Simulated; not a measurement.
# Cl2Mg, PBE: a self-consistent calculation at fixed positions

Program: an electronic-structure code (development build), plane waves with its own PAW datasets. The cell matches entry 1534338 of the Crystallography Open Database, at 0.973 times its volume per atom.

## Input

Lengths are in Å, energies in eV and positions fractional. Keys for the starting density, mixing and convergence are left out.

```yaml
crystal:
  lattice:
    - [1.78144, 3.085544, 0.0]
    - [-1.78144, 3.085544, 0.0]
    - [0.0, -2.057026, 5.810944]
  atoms:
    - { symbol: Cl, position: [0.273, 0.273, 0.819] }
    - { symbol: Cl, position: [0.727, 0.727, 0.181] }
    - { symbol: Mg, position: [0.0, 0.0, 0.0] }
kpoints:
  mp_grid: { grid: [6, 6, 3], shift: [0.5, 0.5, 0.5] }
magnetization:
  spin_polarized: false
scf:
  occupations: { method: fermi_dirac }
  lower_state_search: "off"
hamiltonian:
  pseudopotentials: { kind: paw }
  xc: pbe
basis:
  ecutwfc: 420
```

## Result

- Free energy: -4087.2395 eV per cell, -1362.4132 eV per atom (its zero depends on the PAW datasets)
- Energy extrapolated to zero smearing: -4087.2395 eV per cell
- Valence electrons: 24
- k-points at the start of the run: 33
- Spin: not polarised

Electrons near each atom are the smooth valence density's integral over a sphere (radii in Å: Cl 1.28, Mg 1.40). The spheres may overlap, only waves up to 11 Å⁻¹ are summed, and the values aren't ionic charges.

| Atom | Electrons |
|---|---|
| Cl 1 | 6.42 |
| Cl 2 | 6.42 |
| Mg 3 | 9.70 |

Long-wave Fourier components of the smooth valence density, as its integral over the cell times exp(-iG·r), in electrons:

| h k l | d, Å | Re | Im |
|---|---|---|---|
| 0 0 1 | 5.811 | 13.7 | 0.00 |
| 0 1 0 | 3.038 | 6.06 | 0.00 |
| 1 0 0 | 3.038 | 6.06 | 0.00 |
| 1 1 -1 | 3.038 | 6.06 | 0.00 |
| 0 1 -1 | 2.909 | 0.45 | 0.00 |
| 1 0 -1 | 2.909 | 0.45 | 0.00 |
| 1 1 0 | 2.909 | 0.45 | 0.00 |
| 0 0 2 | 2.905 | 2.80 | 0.00 |
| 0 1 1 | 2.518 | 11.0 | 0.00 |
| 1 0 1 | 2.518 | 11.0 | 0.00 |
| 1 1 -2 | 2.518 | 11.0 | 0.00 |
| 1 0 -2 | 2.311 | 3.29 | 0.00 |
| 1 1 1 | 2.311 | 3.29 | 0.00 |
| 0 1 -2 | 2.311 | 3.29 | 0.00 |

This state isn't known to be the ground state.
